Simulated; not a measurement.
# F, PBEsol: a self-consistent calculation at fixed positions

Program: an electronic-structure code (development build), plane waves with its own PAW datasets. The system is an isolated atom, molecule or cluster in a periodic box.

## Input

Lengths are in Å, energies in eV and positions fractional. Keys for the starting density, mixing and convergence are left out.

```yaml
crystal:
  lattice:
    - [8.715109, 0.0, 0.0]
    - [0.0, 10.982939, 0.0]
    - [0.0, 0.0, 9.022868]
  atoms:
    - { symbol: F, position: [0.659986, 0.714635, 0.597033] }
kpoints:
  mp_grid: { grid: [1, 1, 1], shift: [0.0, 0.0, 0.0] }
magnetization:
  spin_polarized: false
scf:
  occupations: { method: fermi_dirac, width: 0.0132 }
  lower_state_search: "off"
hamiltonian:
  pseudopotentials: { kind: paw }
  xc: pbesol
basis:
  ecutwfc: 420
```

## Result

- Free energy: -795.7221 eV per cell, -795.7221 eV per atom (its zero depends on the PAW datasets)
- Energy extrapolated to zero smearing: -795.7042 eV per cell
- Valence electrons: 7
- k-points at the start of the run: 1
- Spin: not polarised

Electrons near each atom are the smooth valence density's integral over a sphere (radii in Å: F 0.96). The spheres may overlap, only waves up to 11 Å⁻¹ are summed, and the values aren't ionic charges.

| Atom | Electrons |
|---|---|
| F 1 | 6.24 |

Long-wave Fourier components of the smooth valence density, as its integral over the cell times exp(-iG·r), in electrons:

| h k l | d, Å | Re | Im |
|---|---|---|---|
| 0 1 0 | 10.983 | -1.51 | 6.67 |
| 0 0 1 | 9.023 | -5.55 | 3.87 |
| 1 0 0 | 8.715 | -3.62 | 5.70 |
| 0 1 1 | 6.972 | -2.50 | -6.12 |
| 0 1 -1 | 6.972 | 4.89 | -4.45 |
| 1 1 0 | 6.827 | -4.65 | -4.68 |
| 1 -1 0 | 6.827 | 6.21 | 2.22 |
| 1 0 1 | 6.269 | -0.29 | -6.52 |
| 1 0 -1 | 6.269 | 6.02 | -2.52 |
| 0 2 0 | 5.492 | -5.77 | -2.75 |
| 1 1 1 | 5.444 | 6.28 | 1.13 |
| 1 1 -1 | 5.444 | 1.10 | 6.29 |
| 1 -1 1 | 5.444 | -6.16 | 1.68 |
| 1 -1 -1 | 5.444 | -3.70 | -5.20 |

This state isn't known to be the ground state.
